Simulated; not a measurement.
# Cr2S4, r2SCAN: a self-consistent calculation at fixed positions

Program: an electronic-structure code (development build), plane waves with its own PAW datasets. The cell is a known structure type with other elements put in, at an estimated volume. It was generated, and needn't be a real material.

## Input

Lengths are in Å, energies in eV and positions fractional. Keys for the starting density, mixing and convergence are left out.

```yaml
crystal:
  lattice:
    - [3.355546, 0.0, 5.621553]
    - [-1.677773, 2.90599, 0.0]
    - [3.355546, 0.0, -5.621553]
  atoms:
    - { symbol: Cr, position: [0.0, 0.0, 0.0], spin: 3.0 }
    - { symbol: Cr, position: [0.5, 0.0, 0.5], spin: 3.0 }
    - { symbol: S, position: [0.29165, 0.6667, 0.04165], spin: 0.0 }
    - { symbol: S, position: [0.79165, 0.6667, 0.54165], spin: 0.0 }
    - { symbol: S, position: [0.20835, 0.3333, 0.45835], spin: 0.0 }
    - { symbol: S, position: [0.70835, 0.3333, 0.95835], spin: 0.0 }
kpoints:
  mp_grid: { grid: [4, 6, 4], shift: [0.0, 0.5, 0.0] }
magnetization:
  spin_polarized: true
scf:
  occupations: { method: fermi_dirac }
hamiltonian:
  pseudopotentials: { kind: paw }
  xc: r2scan
basis:
  ecutwfc: 500
```

## Result

- Free energy: -10393.0858 eV per cell, -1732.1810 eV per atom (its zero depends on the PAW datasets)
- Energy extrapolated to zero smearing: -10393.0288 eV per cell
- Valence electrons: 52
- k-points at the start of the run: 48
- Spin: collinear
- Total spin moment of the cell: about 4.2 μB

Electrons near each atom are the smooth valence density's integral over a sphere (radii in Å: Cr 1.40, S 1.32). The spheres may overlap, only waves up to 11 Å⁻¹ are summed, and the values aren't ionic charges. The spin moments are the program's own, from other spheres that don't overlap.

| Atom | Electrons | Spin moment, μB |
|---|---|---|
| Cr 1 | 13.47 | 2.51 |
| Cr 2 | 13.47 | 2.51 |
| S 3 | 5.31 | -0.26 |
| S 4 | 5.31 | -0.26 |
| S 5 | 5.31 | -0.26 |
| S 6 | 5.31 | -0.26 |

Long-wave Fourier components of the smooth valence density, as the integral over the cell of the density times exp(-iG·r), in electrons:

| h k l | d, Å | Re | Im |
|---|---|---|---|
| 1 0 -1 | 5.622 | 24.3 | 0.00 |
| 0 1 0 | 2.906 | 13.3 | 0.00 |
| 1 0 1 | 2.906 | 13.3 | 0.00 |
| 1 -1 1 | 2.906 | 13.3 | 0.00 |
| 2 0 -2 | 2.811 | 8.74 | 0.00 |
| 1 1 -1 | 2.582 | 23.3 | 0.00 |
| 1 -1 -1 | 2.582 | 10.0 | 0.00 |
| 0 0 2 | 2.582 | 23.3 | 0.00 |
| 0 1 -2 | 2.582 | 10.0 | 0.00 |
| 2 0 0 | 2.582 | 10.0 | 0.00 |
| 2 -1 0 | 2.582 | 23.3 | 0.00 |
| 2 1 -2 | 2.020 | 15.1 | 0.00 |
| 2 -1 -2 | 2.020 | 14.8 | 0.00 |
| 1 0 -3 | 2.020 | 15.1 | 0.00 |

This state isn't known to be the ground state.
